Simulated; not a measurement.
# Ga2Ca2N2, PBE: a self-consistent calculation at fixed positions

Program: an electronic-structure code (development build), plane waves with its own PAW datasets. The cell is strained, with displaced atoms. It was generated, and needn't be a real material.

## Input

Lengths are in Å, energies in eV and positions fractional. Keys for the starting density, mixing and convergence are left out.

```yaml
crystal:
  lattice:
    - [3.492507, -0.019033, -0.057367]
    - [-0.019033, 3.404632, 0.033668]
    - [-0.121452, 0.071278, 7.236722]
  atoms:
    - { symbol: Ga, position: [0.988127, 0.4853, 0.08019] }
    - { symbol: Ga, position: [0.49521, 0.999346, 0.91542] }
    - { symbol: Ca, position: [0.995138, 0.50209, 0.654921] }
    - { symbol: Ca, position: [0.498153, 0.998214, 0.3597] }
    - { symbol: "N", position: [0.979067, 0.477144, 0.32931] }
    - { symbol: "N", position: [0.48233, 0.00147, 0.660836] }
kpoints:
  mp_grid: { grid: [5, 5, 3], shift: [0.0, 0.5, 0.5] }
magnetization:
  spin_polarized: false
scf:
  occupations: { method: fermi_dirac }
  lower_state_search: "off"
hamiltonian:
  pseudopotentials: { kind: paw }
  xc: pbe
basis:
  ecutwfc: 420
```

## Result

- Free energy: -11971.4498 eV per cell, -1995.2416 eV per atom (its zero depends on the PAW datasets)
- Energy extrapolated to zero smearing: -11971.4303 eV per cell
- Valence electrons: 56
- k-points at the start of the run: 38
- Spin: not polarised

Electrons near each atom are the smooth valence density's integral over a sphere (radii in Å: Ga 1.40, Ca 1.40, N 1.02). The spheres may overlap, only waves up to 11 Å⁻¹ are summed, and the values aren't ionic charges.

| Atom | Electrons |
|---|---|
| Ga 1 | 12.54 |
| Ga 2 | 12.48 |
| Ca 3 | 8.79 |
| Ca 4 | 8.84 |
| N 5 | 4.92 |
| N 6 | 4.94 |

Long-wave Fourier components of the smooth valence density, as its integral over the cell times exp(-iG·r), in electrons:

| h k l | d, Å | Re | Im |
|---|---|---|---|
| 0 0 1 | 7.233 | 5.48 | 0.61 |
| 0 0 2 | 3.616 | 2.67 | 0.39 |
| 1 0 0 | 3.491 | -0.05 | 0.64 |
| 0 1 0 | 3.404 | 0.10 | -1.30 |
| 1 0 -1 | 3.185 | -0.29 | 6.30 |
| 1 0 1 | 3.104 | 1.78 | -5.62 |
| 0 1 1 | 3.103 | -1.61 | 5.39 |
| 0 1 -1 | 3.057 | 0.12 | -6.41 |
| 1 0 -2 | 2.554 | -1.09 | 18.3 |
| 0 1 2 | 2.503 | 0.45 | 17.8 |
| 1 0 2 | 2.471 | -0.46 | -17.7 |
| 0 1 -2 | 2.455 | 1.08 | -17.9 |
| 1 -1 0 | 2.450 | -31.1 | -0.58 |
| 1 1 0 | 2.424 | -30.6 | -2.85 |

This state isn't known to be the ground state.
